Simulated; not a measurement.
# Gd2B4Ru6, PBE: a self-consistent calculation at fixed positions

Program: an electronic-structure code (development build), plane waves with its own PAW datasets. The cell is strained, with displaced atoms. It was generated, and needn't be a real material.

## Input

Lengths are in Å, energies in eV and positions fractional. Keys for the starting density, mixing and convergence are left out.

```yaml
crystal:
  lattice:
    - [5.677478, -0.047233, 0.133525]
    - [-2.879644, 4.840117, -0.121514]
    - [0.147017, -0.069609, 6.16766]
  atoms:
    - { symbol: Gd, position: [0.995883, 0.990659, 0.002847] }
    - { symbol: Gd, position: [0.001846, 0.004698, 0.489818] }
    - { symbol: B, position: [0.324706, 0.659521, 0.001232] }
    - { symbol: B, position: [0.311782, 0.658864, 0.505959] }
    - { symbol: B, position: [0.68429, 0.358651, 0.986779] }
    - { symbol: B, position: [0.687108, 0.344972, 0.508832] }
    - { symbol: Ru, position: [0.53007, 0.030989, 0.262214] }
    - { symbol: Ru, position: [0.489092, 0.001376, 0.744233] }
    - { symbol: Ru, position: [0.493631, 0.513441, 0.265092] }
    - { symbol: Ru, position: [0.51157, 0.520119, 0.760236] }
    - { symbol: Ru, position: [0.021027, 0.509982, 0.262387] }
    - { symbol: Ru, position: [0.977084, 0.47663, 0.75152] }
kpoints:
  mp_grid: { grid: [4, 4, 3], shift: [0.0, 0.0, 0.0] }
magnetization:
  spin_polarized: false
scf:
  occupations: { method: fermi_dirac }
  lower_state_search: "off"
hamiltonian:
  pseudopotentials: { kind: paw }
  xc: pbe
basis:
  ecutwfc: 420
```

## Result

- Free energy: -54550.5083 eV per cell, -4545.8757 eV per atom (its zero depends on the PAW datasets)
- Energy extrapolated to zero smearing: -54549.6770 eV per cell
- Valence electrons: 144
- k-points at the start of the run: 26
- Spin: not polarised

Electrons near each atom are the smooth valence density's integral over a sphere (radii in Å: Gd 1.40, B 1.15, Ru 1.40). The spheres may overlap, only waves up to 11 Å⁻¹ are summed, and the values aren't ionic charges.

| Atom | Electrons |
|---|---|
| Gd 1 | 15.89 |
| Gd 2 | 15.91 |
| B 3 | 2.94 |
| B 4 | 3.11 |
| B 5 | 3.01 |
| B 6 | 3.13 |
| Ru 7 | 15.27 |
| Ru 8 | 15.32 |
| Ru 9 | 15.28 |
| Ru 10 | 15.33 |
| Ru 11 | 15.44 |
| Ru 12 | 15.54 |

Long-wave Fourier components of the smooth valence density, as its integral over the cell times exp(-iG·r), in electrons:

| h k l | d, Å | Re | Im |
|---|---|---|---|
| 0 0 1 | 6.161 | -2.96 | -0.74 |
| 1 -1 0 | 4.922 | -2.33 | 1.88 |
| 1 0 0 | 4.854 | -1.18 | 2.40 |
| 0 1 0 | 4.815 | -2.62 | -0.39 |
| 1 -1 1 | 3.947 | 4.80 | -1.97 |
| 1 0 1 | 3.868 | -1.03 | -0.75 |
| 0 1 -1 | 3.835 | -0.21 | 2.20 |
| 1 0 -1 | 3.760 | 2.44 | 1.95 |
| 0 1 1 | 3.754 | -0.32 | 0.43 |
| 1 -1 -1 | 3.751 | -0.54 | 0.37 |
| 0 0 2 | 3.081 | -31.6 | 6.66 |
| 2 -1 0 | 2.836 | 6.46 | -1.12 |
| 1 -2 0 | 2.813 | 6.68 | -7.73 |
| 1 1 0 | 2.775 | 7.07 | 0.07 |

This state isn't known to be the ground state.
